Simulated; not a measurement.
# I2Ag2, a composed functional: a self-consistent calculation at fixed positions

Program: an electronic-structure code (development build), plane waves with its own PAW datasets. The cell matches entry 1529745 of the Crystallography Open Database, at 0.964 times its volume per atom.

## Input

Lengths are in Å, energies in eV and positions fractional. Keys for the starting density, mixing and convergence are left out.

```yaml
crystal:
  lattice:
    - [4.54218583, 0.0, 0.0]
    - [-2.27109291, 3.93364357, 0.0]
    - [0.0, 0.0, 7.4227891]
  atoms:
    - { symbol: I, position: [0.33333, 0.66667, 0.0] }
    - { symbol: I, position: [0.66666, 0.33333, 0.5] }
    - { symbol: Ag, position: [0.33333, 0.66667, 0.63] }
    - { symbol: Ag, position: [0.66666, 0.33333, 0.13] }
kpoints:
  mp_grid: { grid: [5, 5, 3], shift: [0.0, 0.0, 0.0] }
magnetization:
  spin_polarized: false
scf:
  occupations: { method: tetrahedron }
  lower_state_search: "off"
hamiltonian:
  pseudopotentials: { kind: paw }
  xc: { exchange: { rpbe: 0.87, pbe: 0.13 }, correlation: pbe }
basis:
  ecutwfc: 420
```

## Result

- Free energy: -30237.7246 eV per cell, -7559.4312 eV per atom (its zero depends on the PAW datasets)
- Valence electrons: 72
- k-points at the start of the run: 10
- Spin: not polarised

Electrons near each atom are the smooth valence density's integral over a sphere (radii in Å: I 1.40, Ag 1.40). The spheres may overlap, only waves up to 11 Å⁻¹ are summed, and the values aren't ionic charges.

| Atom | Electrons |
|---|---|
| I 1 | 15.17 |
| I 2 | 15.17 |
| Ag 3 | 18.04 |
| Ag 4 | 18.04 |

Long-wave Fourier components of the smooth valence density, as its integral over the cell times exp(-iG·r), in electrons:

| h k l | d, Å | Re | Im |
|---|---|---|---|
| 0 1 0 | 3.934 | -27.1 | 0.00 |
| 1 0 0 | 3.934 | -27.1 | 0.00 |
| 1 -1 0 | 3.934 | -27.1 | 0.00 |
| 0 0 2 | 3.711 | 21.9 | -28.7 |
| 0 1 1 | 3.476 | -17.5 | 3.17 |
| 0 1 -1 | 3.476 | 17.5 | 3.17 |
| 1 0 1 | 3.476 | 17.5 | -3.17 |
| 1 0 -1 | 3.476 | -17.5 | -3.17 |
| 1 -1 1 | 3.476 | -17.5 | 3.17 |
| 1 -1 -1 | 3.476 | 17.5 | 3.17 |
| 0 1 2 | 2.700 | -8.43 | 11.6 |
| 0 1 -2 | 2.700 | -8.43 | -11.6 |
| 1 0 2 | 2.700 | -8.43 | 11.6 |
| 1 0 -2 | 2.700 | -8.43 | -11.6 |

This state isn't known to be the ground state.
